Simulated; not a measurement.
# Ni4Sm2, PBE: a self-consistent calculation at fixed positions

Program: an electronic-structure code (development build), plane waves with its own PAW datasets. The cell is a known structure type with other elements put in, then strained and with its atoms displaced. It was generated, and needn't be a real material.

## Input

Lengths are in Å, energies in eV and positions fractional. Keys for the starting density, mixing and convergence are left out.

```yaml
crystal:
  lattice:
    - [0.017193, 3.674062, 3.695747]
    - [3.793566, 0.034474, 3.678466]
    - [3.820979, 3.684195, 0.00706]
  atoms:
    - { symbol: Ni, position: [0.620624, 0.630646, 0.614677] }
    - { symbol: Ni, position: [0.131371, 0.670743, 0.576629] }
    - { symbol: Ni, position: [0.591851, 0.628321, 0.143543] }
    - { symbol: Ni, position: [0.625649, 0.114973, 0.607536] }
    - { symbol: Sm, position: [0.016013, 0.007279, 0.981052] }
    - { symbol: Sm, position: [0.251338, 0.238147, 0.23589] }
kpoints:
  mp_grid: { grid: [4, 4, 4], shift: [0.5, 0.0, 0.0] }
magnetization:
  spin_polarized: false
scf:
  occupations: { method: fermi_dirac }
  lower_state_search: "off"
hamiltonian:
  pseudopotentials: { kind: paw }
  xc: pbe
basis:
  ecutwfc: 420
```

## Result

- Free energy: -39840.9981 eV per cell, -6640.1664 eV per atom (its zero depends on the PAW datasets)
- Energy extrapolated to zero smearing: -39840.2200 eV per cell
- Valence electrons: 104
- k-points at the start of the run: 32
- Spin: not polarised

Electrons near each atom are the smooth valence density's integral over a sphere (radii in Å: Ni 1.38, Sm 1.40). The spheres may overlap, only waves up to 11 Å⁻¹ are summed, and the values aren't ionic charges.

| Atom | Electrons |
|---|---|
| Ni 1 | 17.53 |
| Ni 2 | 17.62 |
| Ni 3 | 17.59 |
| Ni 4 | 17.57 |
| Sm 5 | 13.86 |
| Sm 6 | 13.87 |

Long-wave Fourier components of the smooth valence density, as its integral over the cell times exp(-iG·r), in electrons:

| h k l | d, Å | Re | Im |
|---|---|---|---|
| 1 1 1 | 4.311 | -10.4 | -12.6 |
| 0 0 1 | 4.299 | -15.7 | 4.96 |
| 1 0 0 | 4.284 | -13.5 | 6.22 |
| 0 1 0 | 4.257 | -4.86 | 14.1 |
| 0 1 1 | 3.799 | 0.27 | -1.31 |
| 1 1 0 | 3.683 | 6.48 | -2.76 |
| 1 0 1 | 3.662 | -2.29 | -1.08 |
| 1 1 2 | 2.652 | 14.0 | 8.58 |
| 1 0 -1 | 2.648 | 16.2 | -4.06 |
| 1 2 1 | 2.641 | 14.5 | -5.30 |
| 1 -1 0 | 2.621 | 14.9 | 0.38 |
| 2 1 1 | 2.606 | 14.1 | 5.42 |
| 0 1 -1 | 2.588 | 12.5 | -10.2 |
| 0 1 2 | 2.284 | 21.6 | 22.3 |

This state isn't known to be the ground state.
